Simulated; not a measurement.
# S2O8Mn2Ga4Zr4, PBE: a self-consistent calculation at fixed positions

Program: an electronic-structure code (development build), plane waves with its own PAW datasets. The cell is a stack of two films. It was generated, and needn't be a real material.

## Input

Lengths are in Å, energies in eV and positions fractional. Keys for the starting density, mixing and convergence are left out.

```yaml
crystal:
  lattice:
    - [4.702436, 0.009764, 0.018332]
    - [-2.120545, -4.205864, -0.046042]
    - [0.057654, 0.133346, 14.916647]
  atoms:
    - { symbol: S, position: [0.018194, 0.166498, 0.050572] }
    - { symbol: S, position: [0.715582, 0.473219, 0.29252] }
    - { symbol: O, position: [0.115873, 0.108338, 0.144934] }
    - { symbol: O, position: [0.612186, 0.584691, 0.383102] }
    - { symbol: O, position: [0.60158, 0.569429, 0.203568] }
    - { symbol: O, position: [0.119347, 0.078305, 0.441478] }
    - { symbol: Mn, position: [0.37428, 0.837346, 0.172849] }
    - { symbol: Mn, position: [0.369926, 0.827713, 0.410473] }
    - { symbol: O, position: [0.167391, 0.561637, 0.053002] }
    - { symbol: O, position: [0.59371, 0.126091, 0.294838] }
    - { symbol: O, position: [0.075713, 0.591474, 0.290788] }
    - { symbol: O, position: [0.664432, 0.092066, 0.053046] }
    - { symbol: Ga, position: [0.060678, 0.549397, 0.535633] }
    - { symbol: Ga, position: [0.407314, 0.240244, 0.77084] }
    - { symbol: Ga, position: [0.400335, 0.245274, 0.57925] }
    - { symbol: Ga, position: [0.715754, 0.878509, 0.827984] }
    - { symbol: Zr, position: [0.73687, 0.933673, 0.650303] }
    - { symbol: Zr, position: [0.078704, 0.58619, 0.883336] }
    - { symbol: Zr, position: [0.083894, 0.555539, 0.705496] }
    - { symbol: Zr, position: [0.421535, 0.220844, 0.942188] }
kpoints:
  mp_grid: { grid: [4, 4, 2], shift: [0.0, 0.5, 0.0] }
magnetization:
  spin_polarized: false
scf:
  occupations: { method: fermi_dirac }
  lower_state_search: "off"
hamiltonian:
  pseudopotentials: { kind: paw }
  xc: pbe
basis:
  ecutwfc: 420
```

## Result

- Free energy: -45995.2385 eV per cell, -2299.7619 eV per atom (its zero depends on the PAW datasets)
- Energy extrapolated to zero smearing: -45994.8432 eV per cell
- Valence electrons: 190
- k-points at the start of the run: 16
- Spin: not polarised

Electrons near each atom are the smooth valence density's integral over a sphere (radii in Å: S 1.32, O 0.95, Mn 1.40, Ga 1.40, Zr 1.40). The spheres may overlap, only waves up to 11 Å⁻¹ are summed, and the values aren't ionic charges.

| Atom | Electrons |
|---|---|
| S 1 | 7.76 |
| S 2 | 8.99 |
| O 3 | 5.79 |
| O 4 | 5.78 |
| O 5 | 5.78 |
| O 6 | 5.40 |
| Mn 7 | 14.20 |
| Mn 8 | 14.41 |
| O 9 | 5.71 |
| O 10 | 5.95 |
| O 11 | 5.86 |
| O 12 | 5.88 |
| Ga 13 | 12.11 |
| Ga 14 | 12.24 |
| Ga 15 | 11.96 |
| Ga 16 | 12.19 |
| Zr 17 | 10.20 |
| Zr 18 | 10.34 |
| Zr 19 | 10.46 |
| Zr 20 | 10.35 |

Long-wave Fourier components of the smooth valence density, as its integral over the cell times exp(-iG·r), in electrons:

| h k l | d, Å | Re | Im |
|---|---|---|---|
| 0 0 1 | 14.915 | -4.73 | 5.26 |
| 0 0 2 | 7.457 | -8.60 | 0.04 |
| 0 0 3 | 4.971 | -11.6 | -2.81 |
| 0 1 0 | 4.201 | 1.55 | 6.35 |
| 1 0 0 | 4.194 | -17.4 | -24.0 |
| 0 1 -1 | 4.063 | -7.68 | -4.76 |
| 1 0 -1 | 4.039 | 5.59 | -3.91 |
| 1 0 1 | 4.037 | -5.72 | 13.9 |
| 0 1 1 | 4.025 | 23.3 | -9.58 |
| 1 -1 0 | 4.010 | -23.7 | -1.30 |
| 1 -1 1 | 3.888 | 2.93 | 21.4 |
| 1 -1 -1 | 3.857 | 1.97 | -7.65 |
| 0 0 4 | 3.729 | -10.9 | -2.73 |
| 0 1 -2 | 3.688 | 10.0 | -7.33 |

This state isn't known to be the ground state.
